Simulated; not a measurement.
# Cu4Zn2Si2Se8, r2SCAN +U: a self-consistent calculation at fixed positions

Program: an electronic-structure code (development build), plane waves with its own PAW datasets. The cell is a known structure type with other elements put in, at an estimated volume. It was generated, and needn't be a real material.

## Input

Lengths are in Å, energies in eV and positions fractional. Keys for the starting density, mixing and convergence are left out.

```yaml
crystal:
  lattice:
    - [7.719307, 0.0, 0.0]
    - [0.0, 6.642689, 0.0]
    - [0.0, 0.0, 6.372107]
  atoms:
    - { symbol: Cu, position: [0.24741, 0.17426, 0.33723] }
    - { symbol: Cu, position: [0.25259, 0.82574, 0.83723] }
    - { symbol: Cu, position: [0.75259, 0.17426, 0.33723] }
    - { symbol: Cu, position: [0.74741, 0.82574, 0.83723] }
    - { symbol: Zn, position: [0.0, 0.34747, 0.84124] }
    - { symbol: Zn, position: [0.5, 0.65253, 0.34124] }
    - { symbol: Si, position: [0.0, 0.6743, 0.3451] }
    - { symbol: Si, position: [0.5, 0.3257, 0.8451] }
    - { symbol: Se, position: [0.0, 0.3611, 0.4632] }
    - { symbol: Se, position: [0.5, 0.6389, 0.9632] }
    - { symbol: Se, position: [0.0, 0.6784, 0.9961] }
    - { symbol: Se, position: [0.5, 0.3216, 0.4961] }
    - { symbol: Se, position: [0.26269, 0.1724, 0.9589] }
    - { symbol: Se, position: [0.23731, 0.8276, 0.4589] }
    - { symbol: Se, position: [0.73731, 0.1724, 0.9589] }
    - { symbol: Se, position: [0.76269, 0.8276, 0.4589] }
kpoints:
  mp_grid: { grid: [3, 3, 3], shift: [0.0, 0.0, 0.5] }
magnetization:
  spin_polarized: false
scf:
  occupations: { method: fermi_dirac, width: 0.0136 }
  lower_state_search: "off"
hamiltonian:
  pseudopotentials: { kind: paw }
  xc: r2scan
  hubbard:
    projectors: all-electron-ortho-atomic
    sites: [{ species: Cu, l: d, u: 3.69, j: 0.97 }]
basis:
  ecutwfc: 500
```

## Result

- Free energy: -78286.0880 eV per cell, -4892.8805 eV per atom (its zero depends on the PAW datasets)
- Energy extrapolated to zero smearing: -78286.0880 eV per cell
- Valence electrons: 236
- k-points at the start of the run: 8
- Spin: not polarised

Electrons near each atom are the smooth valence density's integral over a sphere (radii in Å: Cu 1.40, Zn 1.40, Si 1.40, Se 1.40). The spheres may overlap, only waves up to 11 Å⁻¹ are summed, and the values aren't ionic charges.

| Atom | Electrons |
|---|---|
| Cu 1 | 18.64 |
| Cu 2 | 18.64 |
| Cu 3 | 18.64 |
| Cu 4 | 18.64 |
| Zn 5 | 11.35 |
| Zn 6 | 11.35 |
| Si 7 | 3.93 |
| Si 8 | 3.93 |
| Se 9 | 15.33 |
| Se 10 | 15.33 |
| Se 11 | 15.36 |
| Se 12 | 15.36 |
| Se 13 | 15.31 |
| Se 14 | 15.31 |
| Se 15 | 15.31 |
| Se 16 | 15.31 |

Eigenvalues of the Hubbard occupation matrices (for one spin):

- Cu 1 3d: 0.98 0.99 0.99 0.99 0.99
- Cu 2 3d: 0.98 0.99 0.99 0.99 0.99
- Cu 3 3d: 0.98 0.99 0.99 0.99 0.99
- Cu 4 3d: 0.98 0.99 0.99 0.99 0.99

Long-wave Fourier components of the smooth valence density, as its integral over the cell times exp(-iG·r), in electrons:

| h k l | d, Å | Re | Im |
|---|---|---|---|
| 0 1 0 | 6.643 | 13.3 | 0.00 |
| 1 1 0 | 5.035 | 0.00 | -5.96 |
| 1 -1 0 | 5.035 | 0.00 | 5.96 |
| 1 0 1 | 4.914 | 4.37 | 5.63 |
| 1 0 -1 | 4.914 | 4.37 | -5.63 |
| 0 1 1 | 4.598 | -27.2 | 18.5 |
| 0 1 -1 | 4.598 | 27.2 | 18.5 |
| 1 1 1 | 3.951 | -2.31 | -5.27 |
| 1 1 -1 | 3.951 | -2.31 | 5.27 |
| 1 -1 1 | 3.951 | -2.31 | -5.27 |
| 1 -1 -1 | 3.951 | -2.31 | 5.27 |
| 2 0 0 | 3.860 | -41.5 | 0.00 |
| 2 1 0 | 3.337 | -86.0 | 0.00 |
| 2 -1 0 | 3.337 | -86.0 | 0.00 |

This state isn't known to be the ground state.
